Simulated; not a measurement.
# NClSr2, r2SCAN: a self-consistent calculation at fixed positions

Program: an electronic-structure code (development build), plane waves with its own PAW datasets. The cell matches entry 1528370 of the Crystallography Open Database, at 1.049 times its volume per atom.

## Input

Lengths are in Å, energies in eV and positions fractional. Keys for the starting density, mixing and convergence are left out.

```yaml
crystal:
  lattice:
    - [1.975396, 3.42148, 0.0]
    - [-1.975396, 3.42148, 0.0]
    - [0.0, -2.280986, 7.077308]
  atoms:
    - { symbol: "N", position: [0.5, 0.5, 0.5] }
    - { symbol: Cl, position: [0.0, 0.0, 0.0] }
    - { symbol: Sr, position: [0.2308, 0.2308, 0.6924] }
    - { symbol: Sr, position: [0.7692, 0.7692, 0.3076] }
kpoints:
  mp_grid: { grid: [5, 5, 3], shift: [0.0, 0.0, 0.5] }
magnetization:
  spin_polarized: false
scf:
  occupations: { method: fermi_dirac }
  lower_state_search: "off"
hamiltonian:
  pseudopotentials: { kind: paw }
  xc: r2scan
basis:
  ecutwfc: 500
```

## Result

- Free energy: -8585.2638 eV per cell, -2146.3159 eV per atom (its zero depends on the PAW datasets)
- Energy extrapolated to zero smearing: -8585.2637 eV per cell
- Valence electrons: 32
- k-points at the start of the run: 24
- Spin: not polarised

Electrons near each atom are the smooth valence density's integral over a sphere (radii in Å: N 1.02, Cl 1.28, Sr 1.40). The spheres may overlap, only waves up to 11 Å⁻¹ are summed, and the values aren't ionic charges.

| Atom | Electrons |
|---|---|
| N 1 | 4.69 |
| Cl 2 | 6.26 |
| Sr 3 | 8.08 |
| Sr 4 | 8.08 |

Long-wave Fourier components of the smooth valence density, as its integral over the cell times exp(-iG·r), in electrons:

| h k l | d, Å | Re | Im |
|---|---|---|---|
| 0 0 1 | 7.077 | -4.72 | 0.00 |
| 0 0 2 | 3.539 | 0.14 | 0.00 |
| 0 1 0 | 3.378 | 1.39 | 0.00 |
| 1 0 0 | 3.378 | 1.39 | 0.00 |
| 1 1 -1 | 3.378 | 1.39 | 0.00 |
| 0 1 -1 | 3.256 | -2.12 | 0.00 |
| 1 0 -1 | 3.256 | -2.12 | 0.00 |
| 1 1 0 | 3.256 | -2.12 | 0.00 |
| 0 1 1 | 2.876 | 14.7 | 0.00 |
| 1 0 1 | 2.876 | 14.7 | 0.00 |
| 1 1 -2 | 2.876 | 14.7 | 0.00 |
| 0 1 -2 | 2.664 | 4.32 | 0.00 |
| 1 0 -2 | 2.664 | 4.32 | 0.00 |
| 1 1 1 | 2.664 | 4.32 | 0.00 |

This state isn't known to be the ground state.
